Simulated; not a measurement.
# F11Hf2VNa, LDA: a self-consistent calculation at fixed positions

Program: an electronic-structure code (development build), plane waves with its own PAW datasets. The cell is strained, with displaced atoms. It was generated, and needn't be a real material.

## Input

Lengths are in Å, energies in eV and positions fractional. Keys for the starting density, mixing and convergence are left out.

```yaml
crystal:
  lattice:
    - [4.568708, 3.328682, -0.010112]
    - [4.698124, -3.503016, 0.057303]
    - [3.427855, 0.004126, -6.795435]
  atoms:
    - { symbol: F, position: [0.265335, 0.26002, 0.908089] }
    - { symbol: F, position: [0.726941, 0.755566, 0.104883] }
    - { symbol: Hf, position: [0.522576, 0.511521, 0.757291] }
    - { symbol: Hf, position: [0.469252, 0.498015, 0.234469] }
    - { symbol: V, position: [0.006795, 0.999894, 0.505853] }
    - { symbol: F, position: [0.474915, 0.519207, 0.506119] }
    - { symbol: F, position: [0.214137, 0.807039, 0.694522] }
    - { symbol: F, position: [0.180912, 0.768017, 0.322293] }
    - { symbol: F, position: [0.746927, 0.193681, 0.315032] }
    - { symbol: F, position: [0.78804, 0.212985, 0.705194] }
    - { symbol: F, position: [0.338948, 0.673607, 0.989103] }
    - { symbol: F, position: [0.692068, 0.33994, 0.993559] }
    - { symbol: Na, position: [0.989877, 0.009441, 0.995644] }
    - { symbol: F, position: [0.232409, 0.272724, 0.3567] }
    - { symbol: F, position: [0.74326, 0.766144, 0.655401] }
kpoints:
  mp_grid: { grid: [4, 4, 3], shift: [0.0, 0.5, 0.0] }
magnetization:
  spin_polarized: false
scf:
  occupations: { method: fermi_dirac }
  lower_state_search: "off"
hamiltonian:
  pseudopotentials: { kind: paw }
  xc: lda
basis:
  ecutwfc: 420
```

## Result

- Free energy: -44029.7338 eV per cell, -2935.3156 eV per atom (its zero depends on the PAW datasets)
- Energy extrapolated to zero smearing: -44029.5361 eV per cell
- Valence electrons: 151
- k-points at the start of the run: 24
- Spin: not polarised

Electrons near each atom are the smooth valence density's integral over a sphere (radii in Å: F 0.96, Hf 1.40, V 1.40, Na 1.40). The spheres may overlap, only waves up to 11 Å⁻¹ are summed, and the values aren't ionic charges.

| Atom | Electrons |
|---|---|
| F 1 | 6.67 |
| F 2 | 6.67 |
| Hf 3 | 24.40 |
| Hf 4 | 24.42 |
| V 5 | 12.18 |
| F 6 | 6.76 |
| F 7 | 6.72 |
| F 8 | 6.74 |
| F 9 | 6.70 |
| F 10 | 6.74 |
| F 11 | 6.76 |
| F 12 | 6.74 |
| Na 13 | 8.45 |
| F 14 | 6.76 |
| F 15 | 6.73 |

Long-wave Fourier components of the smooth valence density, as its integral over the cell times exp(-iG·r), in electrons:

| h k l | d, Å | Re | Im |
|---|---|---|---|
| 0 0 1 | 6.812 | 0.13 | 2.14 |
| 0 1 0 | 5.384 | -32.0 | 2.09 |
| 1 0 0 | 5.163 | -32.3 | -0.89 |
| 0 1 1 | 4.933 | -12.5 | 0.12 |
| 1 0 1 | 4.856 | -17.9 | 2.44 |
| 1 1 1 | 4.557 | 7.05 | 0.00 |
| 1 1 0 | 4.145 | 74.5 | 2.20 |
| 0 1 -1 | 3.753 | -3.38 | -3.09 |
| 1 0 -1 | 3.634 | 0.73 | 2.80 |
| 1 1 2 | 3.509 | -23.5 | -3.26 |
| 1 -1 0 | 3.413 | 54.3 | 5.90 |
| 0 0 2 | 3.406 | -20.0 | 0.58 |
| 1 0 2 | 3.326 | 56.9 | 0.51 |
| 0 1 2 | 3.318 | 57.2 | -2.03 |

This state isn't known to be the ground state.
